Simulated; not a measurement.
# Fe2P2Se2, PBEsol +U with spin-orbit coupling: a self-consistent calculation at fixed positions

Program: an electronic-structure code (development build), plane waves with its own PAW datasets. The cell is a known structure type with other elements put in, at an estimated volume. It was generated, and needn't be a real material.

## Input

Lengths are in Å, energies in eV and positions fractional. Keys for the starting density, mixing and convergence are left out.

```yaml
crystal:
  lattice:
    - [0.0, 0.0, 4.749038]
    - [3.410324, 0.0, 0.0]
    - [1.705162, 6.072976, -2.374519]
  atoms:
    - { symbol: Fe, position: [0.6188, 0.8812, 0.2376], spin: 4, spin_axis: [0.25299, 0.90104, -0.35231] }
    - { symbol: Fe, position: [0.3812, 0.1188, 0.7624], spin: -4, spin_axis: [0.25299, 0.90104, -0.35231] }
    - { symbol: P, position: [0.221, 0.5, 0.0] }
    - { symbol: P, position: [0.779, 0.5, 0.0] }
    - { symbol: Se, position: [0.211, 0.789, 0.422] }
    - { symbol: Se, position: [0.789, 0.211, 0.578] }
kpoints:
  mp_grid: { grid: [4, 6, 3], shift: [0.5, 0.5, 0.5] }
magnetization:
  noncollinear: true
  spin_orbit: true
scf:
  occupations: { method: fermi_dirac }
hamiltonian:
  pseudopotentials: { kind: paw_fr }
  xc: pbesol
  hubbard:
    projectors: all-electron-ortho-atomic
    sites: [{ species: Fe, l: d, u_eff: 1.96 }]
basis:
  ecutwfc: 420
```

## Result

- Free energy: -21224.0226 eV per cell, -3537.3371 eV per atom (its zero depends on the PAW datasets)
- Energy extrapolated to zero smearing: -21223.9727 eV per cell
- Valence electrons: 74
- k-points at the start of the run: 72
- Spin: spinor wavefunctions
- Total spin moment of the cell: about (0.0, 0.0, 0.0) μB

Electrons near each atom are the smooth valence density's integral over a sphere (radii in Å: Fe 1.40, P 1.39, Se 1.40). The spheres may overlap, only waves up to 11 Å⁻¹ are summed, and the values aren't ionic charges. The spin moments are the program's own, under a smooth weight round each atom that overlaps its neighbours', so an atom can show some of a neighbour's spin and they needn't add up to the total.

| Atom | Electrons | Spin moment (x, y, z), μB |
|---|---|---|
| Fe 1 | 15.45 | 0.07, -0.08, -2.87 |
| Fe 2 | 15.45 | -0.07, 0.08, 2.87 |
| P 3 | 4.70 | 0.00, 0.00, 0.00 |
| P 4 | 4.70 | 0.00, 0.00, 0.00 |
| Se 5 | 14.94 | 0.00, 0.00, -0.01 |
| Se 6 | 14.94 | 0.00, 0.00, 0.01 |

Eigenvalues of the Hubbard occupation matrices (spin and orbital together):

- Fe 1 3d: 0.17 0.29 0.35 0.46 0.51 0.96 0.96 0.96 0.96 0.98
- Fe 2 3d: 0.17 0.29 0.35 0.46 0.51 0.96 0.96 0.96 0.96 0.98

Long-wave Fourier components of the smooth valence density, as its integral over the cell times exp(-iG·r), in electrons:

| h k l | d, Å | Re | Im |
|---|---|---|---|
| 0 0 1 | 6.073 | -15.3 | 0.00 |
| 1 0 0 | 4.423 | -12.2 | 0.00 |
| 1 0 -1 | 4.423 | -12.2 | 0.00 |
| 0 1 0 | 3.283 | 18.9 | 0.00 |
| 0 1 1 | 3.283 | 18.9 | 0.00 |
| 1 0 1 | 3.081 | 0.15 | 0.00 |
| 1 0 -2 | 3.081 | 0.15 | 0.00 |
| 0 0 2 | 3.037 | -6.94 | 0.00 |
| 1 1 0 | 2.770 | -1.59 | 0.00 |
| 1 -1 -1 | 2.770 | -1.59 | 0.00 |
| 0 1 2 | 2.608 | -28.4 | 0.00 |
| 0 1 -1 | 2.608 | -28.4 | 0.00 |
| 1 1 1 | 2.520 | -18.9 | 0.00 |
| 1 1 -1 | 2.520 | -18.9 | 0.00 |

This state isn't known to be the ground state.
